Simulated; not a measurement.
# Mg2Si2Ce, LDA with spin-orbit coupling: a self-consistent calculation at fixed positions

Program: an electronic-structure code (development build), plane waves with its own PAW datasets. The cell matches entry 1528260 of the Crystallography Open Database, at 0.997 times its volume per atom.

## Input

Lengths are in Å, energies in eV and positions fractional. Keys for the starting density, mixing and convergence are left out.

```yaml
crystal:
  lattice:
    - [4.245364, 0.0, 0.0]
    - [0.0, 4.245364, 0.0]
    - [0.0, 0.0, 5.758712]
  atoms:
    - { symbol: Mg, position: [0.0, 0.5, 0.5] }
    - { symbol: Mg, position: [0.5, 0.0, 0.5] }
    - { symbol: Si, position: [0.5, 0.5, 0.24] }
    - { symbol: Si, position: [0.5, 0.5, 0.76] }
    - { symbol: Ce, position: [0.0, 0.0, 0.0], spin: 1, spin_axis: [0.0, 0.0, 1.0] }
kpoints:
  mp_grid: { grid: [4, 4, 3], shift: [0.5, 0.5, 0.5] }
magnetization:
  noncollinear: true
  spin_orbit: true
scf:
  occupations: { method: fermi_dirac }
hamiltonian:
  pseudopotentials: { kind: paw_fr }
  xc: lda
basis:
  ecutwfc: 420
```

## Result

- Free energy: -11425.2138 eV per cell, -2285.0428 eV per atom (its zero depends on the PAW datasets)
- Energy extrapolated to zero smearing: -11425.0993 eV per cell
- Valence electrons: 40
- k-points at the start of the run: 6
- Spin: spinor wavefunctions
- Total spin moment of the cell: about (0.0, 0.0, 0.3) μB

Electrons near each atom are the smooth valence density's integral over a sphere (radii in Å: Mg 1.40, Si 1.40, Ce 1.40). The spheres may overlap, only waves up to 11 Å⁻¹ are summed, and the values aren't ionic charges. The spin moments are the program's own, under a smooth weight round each atom that overlaps its neighbours', so an atom can show some of a neighbour's spin and they needn't add up to the total.

| Atom | Electrons | Spin moment (x, y, z), μB |
|---|---|---|
| Mg 1 | 9.24 | 0.00, 0.00, 0.00 |
| Mg 2 | 9.24 | 0.00, 0.00, 0.00 |
| Si 3 | 3.33 | 0.00, 0.00, 0.00 |
| Si 4 | 3.33 | 0.00, 0.00, 0.00 |
| Ce 5 | 9.27 | 0.00, 0.00, 0.27 |

Long-wave Fourier components of the smooth valence density, as its integral over the cell times exp(-iG·r), in electrons:

| h k l | d, Å | Re | Im |
|---|---|---|---|
| 0 0 1 | 5.759 | -8.38 | 0.00 |
| 0 1 0 | 4.245 | 2.77 | 0.00 |
| 1 0 0 | 4.245 | 2.77 | 0.00 |
| 0 1 1 | 3.417 | 5.39 | 0.00 |
| 0 1 -1 | 3.417 | 5.39 | 0.00 |
| 1 0 1 | 3.417 | 5.39 | 0.00 |
| 1 0 -1 | 3.417 | 5.39 | 0.00 |
| 1 1 0 | 3.002 | -7.57 | 0.00 |
| 1 -1 0 | 3.002 | -7.57 | 0.00 |
| 0 0 2 | 2.879 | 16.1 | 0.00 |
| 1 1 1 | 2.662 | 17.1 | 0.00 |
| 1 1 -1 | 2.662 | 17.1 | 0.00 |
| 1 -1 1 | 2.662 | 17.1 | 0.00 |
| 1 -1 -1 | 2.662 | 17.1 | 0.00 |

This state isn't known to be the ground state. An open f shell has many self-consistent states, and a run often ends in a higher one.
